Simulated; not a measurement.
# Hf7CaNi4, PBE: a self-consistent calculation at fixed positions

Program: an electronic-structure code (development build), plane waves with its own PAW datasets. The cell is a crystal's, with a point defect. It was generated, and needn't be a real material.

## Input

Lengths are in Å, energies in eV and positions fractional. Keys for the starting density, mixing and convergence are left out.

```yaml
crystal:
  lattice:
    - [-6.781904, -0.003851, 5.477134]
    - [3.333913, -3.23538, 2.670664]
    - [3.360494, 3.284692, 2.698669]
  atoms:
    - { symbol: Hf, position: [0.425188, 0.93878, 0.255331] }
    - { symbol: Hf, position: [0.933689, 0.442626, 0.749364] }
    - { symbol: Hf, position: [0.338541, 0.508187, 0.845762] }
    - { symbol: Hf, position: [0.815831, 0.025799, 0.336312] }
    - { symbol: Ca, position: [0.06437, 0.592262, 0.257257] }
    - { symbol: Hf, position: [0.610568, 0.104585, 0.740246] }
    - { symbol: Hf, position: [0.178263, 0.021262, 0.650752] }
    - { symbol: Hf, position: [0.641534, 0.479636, 0.199882] }
    - { symbol: Ni, position: [0.118243, 0.081962, 0.159977] }
    - { symbol: Ni, position: [0.622545, 0.676671, 0.62121] }
    - { symbol: Ni, position: [0.364405, 0.357197, 0.387136] }
    - { symbol: Ni, position: [0.85852, 0.850027, 0.931794] }
kpoints:
  mp_grid: { grid: [2, 4, 4], shift: [0.5, 0.5, 0.5] }
magnetization:
  spin_polarized: false
scf:
  occupations: { method: fermi_dirac, width: 0.0104 }
  lower_state_search: "off"
hamiltonian:
  pseudopotentials: { kind: paw }
  xc: pbe
basis:
  ecutwfc: 420
```

## Result

- Free energy: -135225.8838 eV per cell, -11268.8237 eV per atom (its zero depends on the PAW datasets)
- Energy extrapolated to zero smearing: -135225.8802 eV per cell
- Valence electrons: 264
- k-points at the start of the run: 16
- Spin: not polarised

Electrons near each atom are the smooth valence density's integral over a sphere (radii in Å: Hf 1.40, Ca 1.40, Ni 1.38). The spheres may overlap, only waves up to 11 Å⁻¹ are summed, and the values aren't ionic charges.

| Atom | Electrons |
|---|---|
| Hf 1 | 23.90 |
| Hf 2 | 23.82 |
| Hf 3 | 23.85 |
| Hf 4 | 23.94 |
| Ca 5 | 8.79 |
| Hf 6 | 23.96 |
| Hf 7 | 23.96 |
| Hf 8 | 23.99 |
| Ni 9 | 17.69 |
| Ni 10 | 17.79 |
| Ni 11 | 17.80 |
| Ni 12 | 17.70 |

Long-wave Fourier components of the smooth valence density, as its integral over the cell times exp(-iG·r), in electrons:

| h k l | d, Å | Re | Im |
|---|---|---|---|
| 1 0 0 | 8.516 | -17.9 | 10.3 |
| 0 0 1 | 5.176 | -8.19 | 4.11 |
| 0 1 0 | 5.117 | 16.9 | -10.1 |
| 1 0 -1 | 4.704 | 13.4 | -10.3 |
| 1 -1 0 | 4.666 | 29.2 | -0.02 |
| 2 0 0 | 4.258 | -9.01 | 3.33 |
| 0 1 1 | 4.191 | -15.6 | -10.7 |
| 1 0 1 | 4.187 | 10.7 | 14.0 |
| 1 1 0 | 4.152 | 1.04 | -2.78 |
| 1 -1 -1 | 4.126 | 11.7 | 15.9 |
| 2 0 -1 | 3.522 | -3.09 | 13.0 |
| 2 -1 0 | 3.508 | -7.29 | -18.9 |
| 1 1 1 | 3.478 | -3.16 | -5.77 |
| 2 -1 -1 | 3.369 | -10.6 | 18.4 |

This state isn't known to be the ground state.
